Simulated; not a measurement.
# Eu4S4C4N4, PBE: a self-consistent calculation at fixed positions

Program: an electronic-structure code (development build), plane waves with its own PAW datasets. The cell is a known structure type with other elements put in, then strained and with its atoms displaced. It was generated, and needn't be a real material.

## Input

Lengths are in Å, energies in eV and positions fractional. Keys for the starting density, mixing and convergence are left out.

```yaml
crystal:
  lattice:
    - [13.917318, 0.031092, 0.043253]
    - [0.009504, 4.331617, 0.033485]
    - [0.018297, 0.046339, 5.813364]
  atoms:
    - { symbol: Eu, position: [0.387462, 0.23318, 0.938509] }
    - { symbol: Eu, position: [0.109467, 0.753033, 0.440978] }
    - { symbol: Eu, position: [0.885609, 0.253988, 0.555621] }
    - { symbol: Eu, position: [0.614411, 0.743135, 0.074576] }
    - { symbol: S, position: [0.184732, 0.234113, 0.117662] }
    - { symbol: S, position: [0.316962, 0.746254, 0.608514] }
    - { symbol: S, position: [0.693087, 0.247365, 0.377177] }
    - { symbol: S, position: [0.817072, 0.737525, 0.890341] }
    - { symbol: C, position: [0.119673, 0.251525, 0.88113] }
    - { symbol: C, position: [0.384273, 0.74876, 0.381148] }
    - { symbol: C, position: [0.612395, 0.261878, 0.631295] }
    - { symbol: C, position: [0.887638, 0.742515, 0.135411] }
    - { symbol: "N", position: [0.058146, 0.234652, 0.706222] }
    - { symbol: "N", position: [0.4349, 0.754697, 0.189397] }
    - { symbol: "N", position: [0.559875, 0.260626, 0.785281] }
    - { symbol: "N", position: [0.943929, 0.765539, 0.297166] }
kpoints:
  mp_grid: { grid: [2, 4, 3], shift: [0.5, 0.5, 0.0] }
magnetization:
  spin_polarized: false
scf:
  occupations: { method: fermi_dirac }
  lower_state_search: "off"
hamiltonian:
  pseudopotentials: { kind: paw }
  xc: pbe
basis:
  ecutwfc: 420
```

## Result

- Free energy: -41191.0284 eV per cell, -2574.4393 eV per atom (its zero depends on the PAW datasets)
- Energy extrapolated to zero smearing: -41189.2881 eV per cell
- Valence electrons: 128
- k-points at the start of the run: 12
- Spin: not polarised

Electrons near each atom are the smooth valence density's integral over a sphere (radii in Å: Eu 1.40, S 1.32, C 1.06, N 1.02). The spheres may overlap, only waves up to 11 Å⁻¹ are summed, and the values aren't ionic charges.

| Atom | Electrons |
|---|---|
| Eu 1 | 14.75 |
| Eu 2 | 14.75 |
| Eu 3 | 14.75 |
| Eu 4 | 14.75 |
| S 5 | 5.70 |
| S 6 | 5.76 |
| S 7 | 5.42 |
| S 8 | 5.54 |
| C 9 | 4.33 |
| C 10 | 4.45 |
| C 11 | 4.71 |
| C 12 | 4.53 |
| N 13 | 5.02 |
| N 14 | 5.08 |
| N 15 | 5.41 |
| N 16 | 5.25 |

Long-wave Fourier components of the smooth valence density, as its integral over the cell times exp(-iG·r), in electrons:

| h k l | d, Å | Re | Im |
|---|---|---|---|
| 1 0 0 | 13.917 | 0.58 | 0.24 |
| 2 0 0 | 6.958 | 10.4 | 0.78 |
| 0 0 1 | 5.813 | -0.58 | -1.70 |
| 1 0 1 | 5.376 | -29.8 | -0.89 |
| 1 0 -1 | 5.352 | -32.2 | -0.43 |
| 3 0 0 | 4.639 | 0.98 | -1.52 |
| 2 0 1 | 4.475 | -8.09 | 0.38 |
| 2 0 -1 | 4.447 | 6.98 | -0.50 |
| 0 1 0 | 4.331 | 1.00 | 0.04 |
| 1 1 0 | 4.141 | 0.58 | -2.14 |
| 1 -1 0 | 4.130 | 0.17 | -2.61 |
| 2 1 0 | 3.684 | 13.9 | 1.81 |
| 2 -1 0 | 3.670 | -12.9 | 0.10 |
| 3 0 1 | 3.637 | 6.33 | -1.62 |

This state isn't known to be the ground state.
